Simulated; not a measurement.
# Si2O4, r2SCAN: a self-consistent calculation at fixed positions

Program: an electronic-structure code (development build), plane waves with its own PAW datasets. The cell matches entry 1544731 of the Crystallography Open Database, at 1.025 times its volume per atom.

## Input

Lengths are in Å, energies in eV and positions fractional. Keys for the starting density, mixing and convergence are left out.

```yaml
crystal:
  lattice:
    - [4.21439875, 0.0, 0.0]
    - [0.0, 4.21439875, 0.0]
    - [0.0, 0.0, 2.68903989]
  atoms:
    - { symbol: Si, position: [0.0, 0.0, 0.0] }
    - { symbol: Si, position: [0.5, 0.5, 0.5] }
    - { symbol: O, position: [0.30613, 0.30613, 0.0] }
    - { symbol: O, position: [0.19387, 0.80613, 0.5] }
    - { symbol: O, position: [0.69387, 0.69387, 0.0] }
    - { symbol: O, position: [0.80613, 0.19387, 0.5] }
kpoints:
  mp_grid: { grid: [4, 4, 7], shift: [0.0, 0.0, 0.0] }
magnetization:
  spin_polarized: false
scf:
  occupations: { method: gaussian, width: 0.1876 }
  lower_state_search: "off"
hamiltonian:
  pseudopotentials: { kind: paw }
  xc: r2scan
basis:
  ecutwfc: 500
```

## Result

- Free energy: -3559.3146 eV per cell, -593.2191 eV per atom (its zero depends on the PAW datasets)
- Energy extrapolated to zero smearing: -3559.3146 eV per cell
- Valence electrons: 32
- k-points at the start of the run: 24
- Spin: not polarised

Electrons near each atom are the smooth valence density's integral over a sphere (radii in Å: Si 1.40, O 0.95). The spheres may overlap, only waves up to 11 Å⁻¹ are summed, and the values aren't ionic charges.

| Atom | Electrons |
|---|---|
| Si 1 | 6.24 |
| Si 2 | 6.24 |
| O 3 | 6.01 |
| O 4 | 6.01 |
| O 5 | 6.01 |
| O 6 | 6.01 |

Long-wave Fourier components of the smooth valence density, as its integral over the cell times exp(-iG·r), in electrons:

| h k l | d, Å | Re | Im |
|---|---|---|---|
| 1 1 0 | 2.980 | 3.79 | 0.00 |
| 1 -1 0 | 2.980 | 3.79 | 0.00 |
| 0 1 1 | 2.267 | -4.52 | 0.00 |
| 0 1 -1 | 2.267 | -4.52 | 0.00 |
| 1 0 1 | 2.267 | -4.52 | 0.00 |
| 1 0 -1 | 2.267 | -4.52 | 0.00 |
| 0 2 0 | 2.107 | -9.70 | 0.00 |
| 2 0 0 | 2.107 | -9.70 | 0.00 |
| 1 1 1 | 1.996 | -10.9 | 0.00 |
| 1 1 -1 | 1.996 | -10.9 | 0.00 |
| 1 -1 1 | 1.996 | 10.9 | 0.00 |
| 1 -1 -1 | 1.996 | 10.9 | 0.00 |
| 1 2 0 | 1.885 | 7.00 | 0.00 |
| 1 -2 0 | 1.885 | -7.00 | 0.00 |

This state isn't known to be the ground state.
